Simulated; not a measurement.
# WGe2, r2SCAN with spin-orbit coupling: a self-consistent calculation at fixed positions

Program: an electronic-structure code (development build), plane waves with its own PAW datasets. The cell matches entry 1539031 of the Crystallography Open Database, at 1.046 times its volume per atom.

## Input

Lengths are in Å, energies in eV and positions fractional. Keys for the starting density, mixing and convergence are left out.

```yaml
crystal:
  lattice:
    - [0.0, 3.370632, 0.0]
    - [3.370632, 0.0, 0.0]
    - [1.685316, 1.685316, -4.528018]
  atoms:
    - { symbol: W, position: [0.0, 0.0, 0.0], spin: 1, spin_axis: [0.0, 1.0, 0.0] }
    - { symbol: Ge, position: [0.333, 0.333, 0.334] }
    - { symbol: Ge, position: [0.667, 0.667, 0.666] }
kpoints:
  mp_grid: { grid: [6, 6, 4], shift: [0.0, 0.0, 0.0] }
magnetization:
  noncollinear: true
  spin_orbit: true
scf:
  occupations: { method: fermi_dirac }
hamiltonian:
  pseudopotentials: { kind: paw_fr }
  xc: r2scan
basis:
  ecutwfc: 500
```

## Result

- Free energy: -18972.3928 eV per cell, -6324.1309 eV per atom (its zero depends on the PAW datasets)
- Energy extrapolated to zero smearing: -18972.3682 eV per cell
- Valence electrons: 42
- k-points at the start of the run: 76
- Spin: spinor wavefunctions, with every site's spin moment under 0.01 μB

Electrons near each atom are the smooth valence density's integral over a sphere (radii in Å: W 1.40, Ge 1.40). The spheres may overlap, only waves up to 11 Å⁻¹ are summed, and the values aren't ionic charges.

| Atom | Electrons |
|---|---|
| W 1 | 12.13 |
| Ge 2 | 12.93 |
| Ge 3 | 12.93 |

Long-wave Fourier components of the smooth valence density, as its integral over the cell times exp(-iG·r), in electrons:

| h k l | d, Å | Re | Im |
|---|---|---|---|
| 0 0 1 | 4.528 | -1.33 | 0.00 |
| 0 1 0 | 3.159 | -2.18 | 0.00 |
| 0 1 1 | 3.159 | -2.18 | 0.00 |
| 1 0 0 | 3.159 | -2.18 | 0.00 |
| 1 0 1 | 3.159 | -2.18 | 0.00 |
| 1 1 1 | 2.383 | 21.9 | 0.00 |
| 1 -1 0 | 2.383 | 21.9 | 0.00 |
| 0 0 2 | 2.264 | -3.09 | 0.00 |
| 0 1 2 | 2.249 | 20.8 | 0.00 |
| 0 1 -1 | 2.249 | 20.8 | 0.00 |
| 1 0 2 | 2.249 | 20.8 | 0.00 |
| 1 0 -1 | 2.249 | 20.8 | 0.00 |
| 1 1 0 | 2.109 | -3.37 | 0.00 |
| 1 1 2 | 2.109 | -3.38 | 0.00 |

This state isn't known to be the ground state.
